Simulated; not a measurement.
# FNa, PBE: a self-consistent calculation at fixed positions

Program: an electronic-structure code (development build), plane waves with its own PAW datasets. The cell matches entry 1562978 of the Crystallography Open Database, at 1.044 times its volume per atom.

## Input

Lengths are in Å, energies in eV and positions fractional. Keys for the starting density, mixing and convergence are left out.

```yaml
crystal:
  lattice:
    - [0.0, 2.35268456, 2.35268456]
    - [2.35268456, 0.0, 2.35268456]
    - [2.35268456, 2.35268456, 0.0]
  atoms:
    - { symbol: F, position: [0.5, 0.5, 0.5] }
    - { symbol: Na, position: [0.0, 0.0, 0.0] }
kpoints:
  mp_grid: { grid: [7, 7, 7], shift: [0.0, 0.0, 0.0] }
magnetization:
  spin_polarized: false
scf:
  occupations: { method: fermi_dirac }
  lower_state_search: "off"
hamiltonian:
  pseudopotentials: { kind: paw }
  xc: pbe
basis:
  ecutwfc: 420
```

## Result

- Free energy: -2297.4312 eV per cell, -1148.7156 eV per atom (its zero depends on the PAW datasets)
- Energy extrapolated to zero smearing: -2297.4312 eV per cell
- Valence electrons: 16
- k-points at the start of the run: 20
- Spin: not polarised

Electrons near each atom are the smooth valence density's integral over a sphere (radii in Å: F 0.96, Na 1.40). The spheres may overlap, only waves up to 11 Å⁻¹ are summed, and the values aren't ionic charges.

| Atom | Electrons |
|---|---|
| F 1 | 6.71 |
| Na 2 | 8.39 |

Long-wave Fourier components of the smooth valence density, as its integral over the cell times exp(-iG·r), in electrons:

| h k l | d, Å | Re | Im |
|---|---|---|---|
| 0 0 1 | 2.717 | 1.15 | 0.00 |
| 0 1 0 | 2.717 | 1.15 | 0.00 |
| 1 0 0 | 2.717 | 1.15 | 0.00 |
| 1 1 1 | 2.717 | 1.15 | 0.00 |
| 0 1 1 | 2.353 | 10.7 | 0.00 |
| 1 0 1 | 2.353 | 10.7 | 0.00 |
| 1 1 0 | 2.353 | 10.7 | 0.00 |
| 0 1 -1 | 1.664 | 7.62 | 0.00 |
| 1 0 -1 | 1.664 | 7.62 | 0.00 |
| 1 1 2 | 1.664 | 7.62 | 0.00 |
| 1 2 1 | 1.664 | 7.62 | 0.00 |
| 1 -1 0 | 1.664 | 7.62 | 0.00 |
| 2 1 1 | 1.664 | 7.62 | 0.00 |
| 0 1 2 | 1.419 | 1.33 | 0.00 |

This state isn't known to be the ground state.
